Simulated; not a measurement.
# W4K2, r2SCAN: a self-consistent calculation at fixed positions

Program: an electronic-structure code (development build), plane waves with its own PAW datasets. The cell is a known structure type with other elements put in, at an estimated volume. It was generated, and needn't be a real material.

## Input

Lengths are in Å, energies in eV and positions fractional. Keys for the starting density, mixing and convergence are left out.

```yaml
crystal:
  lattice:
    - [0.0, 4.290807, 4.290807]
    - [4.290807, 0.0, 4.290807]
    - [4.290807, 4.290807, 0.0]
  atoms:
    - { symbol: W, position: [0.625, 0.625, 0.625] }
    - { symbol: W, position: [0.125, 0.625, 0.625] }
    - { symbol: W, position: [0.625, 0.625, 0.125] }
    - { symbol: W, position: [0.625, 0.125, 0.625] }
    - { symbol: K, position: [0.0, 0.0, 0.0] }
    - { symbol: K, position: [0.25, 0.25, 0.25] }
kpoints:
  mp_grid: { grid: [4, 4, 4], shift: [0.0, 0.0, 0.0] }
magnetization:
  spin_polarized: false
scf:
  occupations: { method: fermi_dirac }
  lower_state_search: "off"
hamiltonian:
  pseudopotentials: { kind: paw }
  xc: r2scan
basis:
  ecutwfc: 500
```

## Result

- Free energy: -44661.7384 eV per cell, -7443.6231 eV per atom (its zero depends on the PAW datasets)
- Energy extrapolated to zero smearing: -44661.6269 eV per cell
- Valence electrons: 74
- k-points at the start of the run: 8
- Spin: not polarised

Electrons near each atom are the smooth valence density's integral over a sphere (radii in Å: W 1.40, K 1.40). The spheres may overlap, only waves up to 11 Å⁻¹ are summed, and the values aren't ionic charges.

| Atom | Electrons |
|---|---|
| W 1 | 12.02 |
| W 2 | 12.02 |
| W 3 | 12.02 |
| W 4 | 12.02 |
| K 5 | 7.92 |
| K 6 | 7.92 |

Long-wave Fourier components of the smooth valence density, as its integral over the cell times exp(-iG·r), in electrons:

| h k l | d, Å | Re | Im |
|---|---|---|---|
| 0 0 1 | 4.955 | -8.31 | 8.31 |
| 0 1 0 | 4.955 | -8.31 | 8.31 |
| 1 0 0 | 4.955 | -8.31 | 8.31 |
| 1 1 1 | 4.955 | -8.31 | -8.31 |
| 1 2 1 | 3.034 | 10.3 | 0.00 |
| 2 1 1 | 3.034 | 10.3 | 0.00 |
| 0 1 -1 | 3.034 | 10.3 | 0.00 |
| 1 0 -1 | 3.034 | 10.3 | 0.00 |
| 1 1 2 | 3.034 | 10.3 | 0.00 |
| 1 -1 0 | 3.034 | 10.3 | 0.00 |
| 0 1 2 | 2.587 | 12.8 | 12.8 |
| 0 2 1 | 2.587 | 12.8 | 12.8 |
| 1 0 2 | 2.587 | 12.8 | 12.8 |
| 1 1 -1 | 2.587 | 12.8 | -12.8 |

This state isn't known to be the ground state.
